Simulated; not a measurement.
# IF2, a composed functional: a self-consistent calculation at fixed positions

Program: an electronic-structure code (development build), plane waves with its own PAW datasets. The system is an isolated atom, molecule or cluster in a periodic box.

## Input

Lengths are in Å, energies in eV and positions fractional. Keys for the starting density, mixing and convergence are left out.

```yaml
crystal:
  lattice:
    - [12.322607, 0.0, 0.0]
    - [0.0, 12.408372, 0.0]
    - [0.0, 0.0, 9.67495]
  atoms:
    - { symbol: I, position: [0.495551152, 0.496856777, 0.501929963] }
    - { symbol: F, position: [0.386667747, 0.616004873, 0.492483638] }
    - { symbol: F, position: [0.613332253, 0.383995127, 0.507516362] }
kpoints:
  mp_grid: { grid: [1, 1, 1], shift: [0.0, 0.0, 0.0] }
magnetization:
  spin_polarized: false
scf:
  occupations: { method: fermi_dirac }
  lower_state_search: "off"
hamiltonian:
  pseudopotentials: { kind: paw }
  xc: { exchange: { b88: 0.13, rpbe: 0.87 }, correlation: pbe }
total_charge: 1
basis:
  ecutwfc: 420
```

## Result

- Free energy: -9132.8478 eV per cell, -3044.2826 eV per atom (its zero depends on the PAW datasets)
- Energy extrapolated to zero smearing: -9132.7092 eV per cell
- Valence electrons: 30
- k-points at the start of the run: 1
- Spin: not polarised

Electrons near each atom are the smooth valence density's integral over a sphere (radii in Å: I 1.40, F 0.96). The spheres may overlap, only waves up to 11 Å⁻¹ are summed, and the values aren't ionic charges.

| Atom | Electrons |
|---|---|
| I 1 | 14.76 |
| F 2 | 6.53 |
| F 3 | 6.52 |

Long-wave Fourier components of the smooth valence density, as its integral over the cell times exp(-iG·r), in electrons:

| h k l | d, Å | Re | Im |
|---|---|---|---|
| 0 1 0 | 12.408 | -25.7 | -0.30 |
| 1 0 0 | 12.323 | -25.9 | -0.42 |
| 0 0 1 | 9.675 | -28.8 | 0.18 |
| 1 1 0 | 8.744 | 28.5 | 0.71 |
| 1 -1 0 | 8.744 | 16.7 | 0.12 |
| 0 1 1 | 7.630 | 25.1 | 0.11 |
| 0 1 -1 | 7.630 | 24.2 | 0.47 |
| 1 0 1 | 7.610 | 24.4 | 0.23 |
| 1 0 -1 | 7.610 | 25.2 | 0.58 |
| 1 1 1 | 6.487 | -27.4 | -0.50 |
| 1 1 -1 | 6.487 | -27.4 | -0.84 |
| 1 -1 1 | 6.487 | -15.3 | 0.06 |
| 1 -1 -1 | 6.487 | -16.5 | -0.28 |
| 0 2 0 | 6.204 | 15.5 | 0.56 |

This state isn't known to be the ground state.
